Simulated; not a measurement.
# CsClH2S7, a composed functional: a self-consistent calculation at fixed positions

Program: an electronic-structure code (development build), plane waves with its own PAW datasets. The cell is a known structure type with other elements put in, at an estimated volume. It was generated, and needn't be a real material.

## Input

Lengths are in Å, energies in eV and positions fractional. Keys for the starting density, mixing and convergence are left out.

```yaml
crystal:
  lattice:
    - [4.26231, 4.738542, 0.0]
    - [4.26231, -4.738542, 0.0]
    - [0.883079, 0.0, -6.643162]
  atoms:
    - { symbol: Cs, position: [0.89716, 0.10284, 0.0] }
    - { symbol: Cl, position: [0.48837, 0.51163, 0.5] }
    - { symbol: H, position: [0.94007, 0.66113, 0.5753] }
    - { symbol: H, position: [0.33887, 0.05993, 0.4247] }
    - { symbol: S, position: [0.67587, 0.64289, 0.7663] }
    - { symbol: S, position: [0.35711, 0.32413, 0.2337] }
    - { symbol: S, position: [0.84387, 0.52393, 0.3352] }
    - { symbol: S, position: [0.47607, 0.15613, 0.6648] }
    - { symbol: S, position: [0.17438, 0.54942, 0.7166] }
    - { symbol: S, position: [0.45058, 0.82562, 0.2834] }
    - { symbol: S, position: [0.0073, 0.9927, 0.5] }
kpoints:
  mp_grid: { grid: [3, 3, 3], shift: [0.5, 0.5, 0.5] }
magnetization:
  spin_polarized: false
scf:
  occupations: { method: fermi_dirac }
  lower_state_search: "off"
hamiltonian:
  pseudopotentials: { kind: paw }
  xc: { exchange: rpbe, correlation: pbe }
basis:
  ecutwfc: 420
```

## Result

- Free energy: -13123.5870 eV per cell, -1193.0534 eV per atom (its zero depends on the PAW datasets)
- Energy extrapolated to zero smearing: -13123.3813 eV per cell
- Valence electrons: 60
- k-points at the start of the run: 10
- Spin: not polarised

Electrons near each atom are the smooth valence density's integral over a sphere (radii in Å: Cs 1.40, Cl 1.28, H 0.66, S 1.32). The spheres may overlap, only waves up to 11 Å⁻¹ are summed, and the values aren't ionic charges.

| Atom | Electrons |
|---|---|
| Cs 1 | 6.71 |
| Cl 2 | 6.18 |
| H 3 | 0.48 |
| H 4 | 0.48 |
| S 5 | 4.96 |
| S 6 | 4.96 |
| S 7 | 4.95 |
| S 8 | 4.95 |
| S 9 | 4.97 |
| S 10 | 4.97 |
| S 11 | 4.86 |

Long-wave Fourier components of the smooth valence density, as its integral over the cell times exp(-iG·r), in electrons:

| h k l | d, Å | Re | Im |
|---|---|---|---|
| 0 0 1 | 6.643 | -11.8 | 0.00 |
| 0 1 0 | 6.307 | -4.99 | -1.01 |
| 1 0 0 | 6.307 | -4.99 | 1.01 |
| 0 1 1 | 4.817 | 4.41 | -5.35 |
| 1 0 1 | 4.817 | 4.41 | 5.35 |
| 1 -1 0 | 4.739 | 9.08 | 0.82 |
| 0 1 -1 | 4.365 | 6.73 | -2.17 |
| 1 0 -1 | 4.365 | 6.73 | 2.17 |
| 1 1 0 | 4.225 | 2.61 | 0.00 |
| 1 -1 1 | 3.858 | -3.02 | 7.33 |
| 1 -1 -1 | 3.858 | -3.02 | 7.33 |
| 1 1 1 | 3.799 | -5.24 | 0.00 |
| 1 1 -1 | 3.370 | 4.28 | 0.00 |
| 0 0 2 | 3.322 | -3.17 | 0.00 |

This state isn't known to be the ground state.
